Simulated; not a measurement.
# Ba3Pt3Na3, PBE: a self-consistent calculation at fixed positions

Program: an electronic-structure code (development build), plane waves with its own PAW datasets. The cell is a known structure type with other elements put in, at an estimated volume. It was generated, and needn't be a real material.

## Input

Lengths are in Å, energies in eV and positions fractional. Keys for the starting density, mixing and convergence are left out.

```yaml
crystal:
  lattice:
    - [3.922285, 6.793596, 0.0]
    - [-3.922285, 6.793596, 0.0]
    - [0.0, 0.0, 4.6198]
  atoms:
    - { symbol: Ba, position: [0.58525, 0.41475, 0.5] }
    - { symbol: Ba, position: [0.41475, 0.0, 0.5] }
    - { symbol: Ba, position: [0.0, 0.58525, 0.5] }
    - { symbol: Pt, position: [0.33333, 0.33334, 0.0] }
    - { symbol: Pt, position: [0.66667, 0.66666, 0.0] }
    - { symbol: Na, position: [0.238, 0.762, 0.0] }
    - { symbol: Na, position: [0.762, 0.0, 0.0] }
    - { symbol: Na, position: [0.0, 0.238, 0.0] }
    - { symbol: Pt, position: [0.0, 0.0, 0.5] }
kpoints:
  mp_grid: { grid: [3, 3, 4], shift: [0.0, 0.0, 0.0] }
magnetization:
  spin_polarized: false
scf:
  occupations: { method: fermi_dirac }
  lower_state_search: "off"
hamiltonian:
  pseudopotentials: { kind: paw }
  xc: pbe
basis:
  ecutwfc: 420
```

## Result

- Free energy: -59881.0169 eV per cell, -6653.4463 eV per atom (its zero depends on the PAW datasets)
- Energy extrapolated to zero smearing: -59880.9251 eV per cell
- Valence electrons: 111
- k-points at the start of the run: 9
- Spin: not polarised

Electrons near each atom are the smooth valence density's integral over a sphere (radii in Å: Ba 1.40, Pt 1.40, Na 1.40). The spheres may overlap, only waves up to 11 Å⁻¹ are summed, and the values aren't ionic charges.

| Atom | Electrons |
|---|---|
| Ba 1 | 7.40 |
| Ba 2 | 7.40 |
| Ba 3 | 7.40 |
| Pt 4 | 16.91 |
| Pt 5 | 16.91 |
| Na 6 | 8.40 |
| Na 7 | 8.40 |
| Na 8 | 8.40 |
| Pt 9 | 16.91 |

Long-wave Fourier components of the smooth valence density, as its integral over the cell times exp(-iG·r), in electrons:

| h k l | d, Å | Re | Im |
|---|---|---|---|
| 1 0 0 | 6.794 | 3.94 | 0.00 |
| 0 1 0 | 6.794 | 3.94 | 0.00 |
| 1 1 0 | 6.794 | 3.94 | 0.00 |
| 0 0 1 | 4.620 | 19.6 | 0.00 |
| 1 -1 0 | 3.922 | 27.8 | 3.83 |
| 2 1 0 | 3.922 | 27.8 | -3.83 |
| 1 2 0 | 3.922 | 27.8 | 3.83 |
| 1 0 1 | 3.820 | -14.5 | 0.00 |
| 1 0 -1 | 3.820 | -14.5 | 0.00 |
| 0 1 1 | 3.820 | -14.5 | 0.00 |
| 0 1 -1 | 3.820 | -14.5 | 0.00 |
| 1 1 1 | 3.820 | -14.5 | 0.00 |
| 1 1 -1 | 3.820 | -14.5 | 0.00 |
| 2 0 0 | 3.397 | 1.47 | 0.00 |

This state isn't known to be the ground state.
